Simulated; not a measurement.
# CaSb2O6, LDA with spin-orbit coupling: a self-consistent calculation at fixed positions

Program: an electronic-structure code (development build), plane waves with its own PAW datasets. The cell is strained, with displaced atoms. It was generated, and needn't be a real material.

## Input

Lengths are in Å, energies in eV and positions fractional. Keys for the starting density, mixing and convergence are left out.

```yaml
crystal:
  lattice:
    - [5.211772, 0.104371, -0.039438]
    - [-2.515498, 4.518666, 0.130578]
    - [-0.037794, 0.122674, 5.159821]
  atoms:
    - { symbol: Ca, position: [0.003096, 0.033721, 0.984192] }
    - { symbol: Sb, position: [0.365832, 0.705101, 0.53721] }
    - { symbol: Sb, position: [0.679975, 0.357589, 0.485707] }
    - { symbol: O, position: [0.35325, 0.00068, 0.261195] }
    - { symbol: O, position: [0.01755, 0.376102, 0.299087] }
    - { symbol: O, position: [0.598899, 0.599969, 0.248222] }
    - { symbol: O, position: [0.981897, 0.614919, 0.679793] }
    - { symbol: O, position: [0.593244, 0.964222, 0.690588] }
    - { symbol: O, position: [0.376032, 0.391819, 0.724633] }
kpoints:
  mp_grid: { grid: [4, 4, 4], shift: [0.5, 0.5, 0.5] }
magnetization:
  noncollinear: true
  spin_orbit: true
scf:
  occupations: { method: fermi_dirac }
hamiltonian:
  pseudopotentials: { kind: paw_fr }
  xc: lda
basis:
  ecutwfc: 420
```

## Result

- Free energy: -17777.4661 eV per cell, -1975.2740 eV per atom (its zero depends on the PAW datasets)
- Energy extrapolated to zero smearing: -17777.4661 eV per cell
- Valence electrons: 76
- k-points at the start of the run: 32
- Spin: spinor wavefunctions, with every site's spin moment under 0.01 μB

Electrons near each atom are the smooth valence density's integral over a sphere (radii in Å: Ca 1.40, Sb 1.40, O 0.95). The spheres may overlap, only waves up to 11 Å⁻¹ are summed, and the values aren't ionic charges.

| Atom | Electrons |
|---|---|
| Ca 1 | 8.40 |
| Sb 2 | 15.13 |
| Sb 3 | 14.08 |
| O 4 | 5.61 |
| O 5 | 5.66 |
| O 6 | 5.69 |
| O 7 | 5.83 |
| O 8 | 6.13 |
| O 9 | 5.77 |

Long-wave Fourier components of the smooth valence density, as its integral over the cell times exp(-iG·r), in electrons:

| h k l | d, Å | Re | Im |
|---|---|---|---|
| 0 0 1 | 5.155 | -22.9 | 1.52 |
| 1 0 0 | 4.604 | -10.2 | -0.35 |
| 0 1 0 | 4.564 | -8.85 | 1.18 |
| 1 -1 0 | 4.447 | -6.84 | 1.15 |
| 0 1 1 | 3.502 | 11.8 | -2.76 |
| 1 0 1 | 3.451 | 16.3 | -3.04 |
| 1 -1 -1 | 3.432 | 21.7 | 1.62 |
| 1 0 -1 | 3.417 | 13.8 | -0.90 |
| 0 1 -1 | 3.338 | 19.3 | -3.21 |
| 1 -1 1 | 3.306 | 14.3 | 0.63 |
| 1 1 0 | 2.675 | 8.42 | -8.24 |
| 2 -1 0 | 2.604 | 9.47 | -1.45 |
| 1 -2 0 | 2.582 | 8.02 | 5.96 |
| 0 0 2 | 2.577 | -1.16 | -5.42 |

This state isn't known to be the ground state.
